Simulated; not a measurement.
# N2Pr2Cr2, PBE0: a self-consistent calculation at fixed positions

Program: an electronic-structure code (development build), plane waves with its own PAW datasets. The cell is a known structure type with other elements put in, at an estimated volume. It was generated, and needn't be a real material.

## Input

Lengths are in Å, energies in eV and positions fractional. Keys for the starting density, mixing and convergence are left out.

```yaml
crystal:
  lattice:
    - [3.45876, 0.0, 0.0]
    - [0.0, 3.45876, 0.0]
    - [0.0, 0.0, 8.417416]
  atoms:
    - { symbol: "N", position: [0.0, 0.5, 0.35] }
    - { symbol: "N", position: [0.5, 0.0, 0.65] }
    - { symbol: Pr, position: [0.0, 0.5, 0.669] }
    - { symbol: Pr, position: [0.5, 0.0, 0.331] }
    - { symbol: Cr, position: [0.0, 0.5, 0.088] }
    - { symbol: Cr, position: [0.5, 0.0, 0.912] }
kpoints:
  mp_grid: { grid: [3, 3, 1], shift: [0, 0, 0] }
magnetization:
  spin_polarized: false
scf:
  occupations: { method: fermi_dirac }
hamiltonian:
  pseudopotentials: { kind: paw }
  xc: pbe0
basis:
  ecutwfc: 420
```

## Result

The hybrid ran on the mesh above. Its free energy and density were then corrected to a 5×5×2 mesh, by adding the change that a PBE run showed between the two meshes.

- Free energy: -21390.6252 eV per cell, -3565.1042 eV per atom (its zero depends on the PAW datasets)
- Valence electrons: 64
- Spin: not polarised

Electrons near each atom are the smooth valence density's integral over a sphere (radii in Å: N 1.02, Pr 1.40, Cr 1.40). The spheres may overlap, only waves up to 11 Å⁻¹ are summed, and the values aren't ionic charges.

| Atom | Electrons |
|---|---|
| N 1 | 4.88 |
| N 2 | 4.88 |
| Pr 3 | 10.49 |
| Pr 4 | 10.49 |
| Cr 5 | 13.01 |
| Cr 6 | 13.01 |

Long-wave Fourier components of the smooth valence density, as its integral over the cell times exp(-iG·r), in electrons:

| h k l | d, Å | Re | Im |
|---|---|---|---|
| 0 0 1 | 8.417 | 5.64 | 0.00 |
| 0 0 2 | 4.209 | -1.04 | 0.00 |
| 0 1 1 | 3.199 | 0.00 | 5.43 |
| 0 1 -1 | 3.199 | 0.00 | -5.43 |
| 1 0 1 | 3.199 | 0.00 | -5.43 |
| 1 0 -1 | 3.199 | 0.00 | 5.43 |
| 0 0 3 | 2.806 | 15.0 | 0.00 |
| 0 1 2 | 2.672 | 0.00 | 17.1 |
| 0 1 -2 | 2.672 | 0.00 | -17.1 |
| 1 0 2 | 2.672 | 0.00 | -17.1 |
| 1 0 -2 | 2.672 | 0.00 | 17.1 |
| 1 1 0 | 2.446 | -29.5 | 0.00 |
| 1 -1 0 | 2.446 | -29.2 | 0.00 |
| 1 1 1 | 2.349 | -6.33 | 0.00 |

A later search on this cell and these settings reached a lower state, so the state above isn't the ground state.
